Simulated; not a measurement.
# Ga3Ni6Hf3, PBE: a self-consistent calculation at fixed positions

Program: an electronic-structure code (development build), plane waves with its own PAW datasets. The cell is a slab in vacuum. It was generated, and needn't be a real material.

## Input

Lengths are in Å, energies in eV and positions fractional. Keys for the starting density, mixing and convergence are left out.

```yaml
crystal:
  lattice:
    - [4.269878, 0.0, 0.0]
    - [2.200414, -3.632153, 0.0]
    - [0.0, 0.0, 20.406424]
  atoms:
    - { symbol: Ga, position: [0.127012, 0.151611, 0.0597] }
    - { symbol: Ga, position: [0.480829, 0.483373, 0.236326] }
    - { symbol: Ga, position: [0.813561, 0.781331, 0.406234] }
    - { symbol: Ni, position: [0.469873, 0.448728, 0.114164] }
    - { symbol: Ni, position: [0.799836, 0.807929, 0.278011] }
    - { symbol: Ni, position: [0.103365, 0.181261, 0.44513] }
    - { symbol: Ni, position: [0.838729, 0.771625, 0.022318] }
    - { symbol: Ni, position: [0.132504, 0.097586, 0.189746] }
    - { symbol: Ni, position: [0.466676, 0.461676, 0.363202] }
    - { symbol: Hf, position: [0.779059, 0.783771, 0.142975] }
    - { symbol: Hf, position: [0.143055, 0.117359, 0.310132] }
    - { symbol: Hf, position: [0.47137, 0.428037, 0.484228] }
kpoints:
  mp_grid: { grid: [5, 5, 1], shift: [0.0, 0.0, 0.0] }
magnetization:
  spin_polarized: false
scf:
  occupations: { method: fermi_dirac }
  lower_state_search: "off"
hamiltonian:
  pseudopotentials: { kind: paw }
  xc: pbe
basis:
  ecutwfc: 420
```

## Result

- Free energy: -93553.0267 eV per cell, -7796.0856 eV per atom (its zero depends on the PAW datasets)
- Energy extrapolated to zero smearing: -93552.8819 eV per cell
- Valence electrons: 225
- k-points at the start of the run: 13
- Spin: not polarised

Electrons near each atom are the smooth valence density's integral over a sphere (radii in Å: Ga 1.40, Ni 1.38, Hf 1.40). The spheres may overlap, only waves up to 11 Å⁻¹ are summed, and the values aren't ionic charges.

| Atom | Electrons |
|---|---|
| Ga 1 | 12.18 |
| Ga 2 | 12.53 |
| Ga 3 | 12.41 |
| Ni 4 | 17.92 |
| Ni 5 | 18.04 |
| Ni 6 | 17.99 |
| Ni 7 | 17.45 |
| Ni 8 | 18.02 |
| Ni 9 | 17.99 |
| Hf 10 | 24.34 |
| Hf 11 | 24.34 |
| Hf 12 | 24.02 |

Long-wave Fourier components of the smooth valence density, as its integral over the cell times exp(-iG·r), in electrons:

| h k l | d, Å | Re | Im |
|---|---|---|---|
| 0 0 1 | 20.406 | -10.5 | -139 |
| 0 0 2 | 10.203 | 3.28 | -1.06 |
| 0 0 3 | 6.802 | -13.2 | -41.1 |
| 0 0 4 | 5.102 | 4.23 | 0.63 |
| 0 0 5 | 4.081 | -21.5 | -14.5 |
| 1 1 0 | 3.710 | -2.02 | 0.62 |
| 1 0 0 | 3.652 | 2.74 | 2.12 |
| 1 1 1 | 3.650 | -32.3 | 6.97 |
| 1 1 -1 | 3.650 | -16.9 | 1.10 |
| 0 1 0 | 3.632 | -3.91 | -3.65 |
| 1 0 1 | 3.595 | 16.9 | 15.5 |
| 1 0 -1 | 3.595 | 16.7 | 25.8 |
| 0 1 1 | 3.576 | 16.5 | 22.6 |
| 0 1 -1 | 3.576 | 14.9 | 36.1 |

This state isn't known to be the ground state.
